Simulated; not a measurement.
# MnCo, LDA: a self-consistent calculation at fixed positions

Program: an electronic-structure code (development build), plane waves with its own PAW datasets. The cell is a known structure type with other elements put in, at an estimated volume. It was generated, and needn't be a real material.

## Input

Lengths are in Å, energies in eV and positions fractional. Keys for the starting density, mixing and convergence are left out.

```yaml
crystal:
  lattice:
    - [2.65628428, 0.0, 0.0]
    - [-1.32814214, 2.30040966, 0.0]
    - [0.0, 0.0, 4.30318053]
  atoms:
    - { symbol: Mn, position: [0.333333333, 0.666666667, 0.25], spin: 3.49, spin_axis: [0.85122, -0.24183, 0.46576] }
    - { symbol: Co, position: [0.666666667, 0.333333333, 0.75], spin: 2.32, spin_axis: [0.48792, -0.69042, -0.5341] }
kpoints:
  mp_grid: { grid: [8, 8, 4], shift: [0.0, 0.0, 0.5] }
magnetization:
  noncollinear: true
  spin_orbit: false
scf:
  occupations: { method: gaussian, width: 0.1806 }
hamiltonian:
  pseudopotentials: { kind: paw }
  xc: lda
basis:
  ecutwfc: 420
```

## Result

The moments were held by a constraint that the input above leaves out: spin_locking {"lock_directions": true}.

- Free energy: -8902.8405 eV per cell, -4451.4203 eV per atom (its zero depends on the PAW datasets)
- Energy extrapolated to zero smearing: -8902.8096 eV per cell
- Valence electrons: 32
- k-points at the start of the run: 20
- Spin: spinor wavefunctions
- Total spin moment of the cell: about (1.3, -0.9, 0.0) μB

Electrons near each atom are the smooth valence density's integral over a sphere (radii in Å: Mn 1.40, Co 1.39). The spheres may overlap, only waves up to 11 Å⁻¹ are summed, and the values aren't ionic charges. The spin moments are the program's own, under a smooth weight round each atom that overlaps its neighbours', so an atom can show some of a neighbour's spin and they needn't add up to the total.

| Atom | Electrons | Spin moment (x, y, z), μB |
|---|---|---|
| Mn 1 | 14.54 | 0.80, -0.23, 0.43 |
| Co 2 | 16.60 | 0.47, -0.66, -0.50 |

Long-wave Fourier components of the smooth valence density, as its integral over the cell times exp(-iG·r), in electrons:

| h k l | d, Å | Re | Im |
|---|---|---|---|
| 0 0 1 | 4.303 | 0.00 | 2.15 |
| 1 0 0 | 2.300 | -9.56 | 1.88 |
| 0 1 0 | 2.300 | -9.56 | -1.88 |
| 1 -1 0 | 2.300 | -9.56 | -1.88 |
| 0 0 2 | 2.152 | -18.1 | 0.00 |
| 0 1 1 | 2.029 | 14.8 | -1.05 |
| 0 1 -1 | 2.029 | -14.8 | 1.05 |
| 1 0 1 | 2.029 | -14.8 | -1.05 |
| 1 0 -1 | 2.029 | 14.8 | 1.05 |
| 1 -1 1 | 2.029 | 14.8 | -1.05 |
| 1 -1 -1 | 2.029 | -14.8 | 1.05 |
| 0 1 2 | 1.571 | 6.52 | 1.66 |
| 0 1 -2 | 1.571 | 6.52 | 1.66 |
| 1 0 2 | 1.571 | 6.52 | -1.66 |
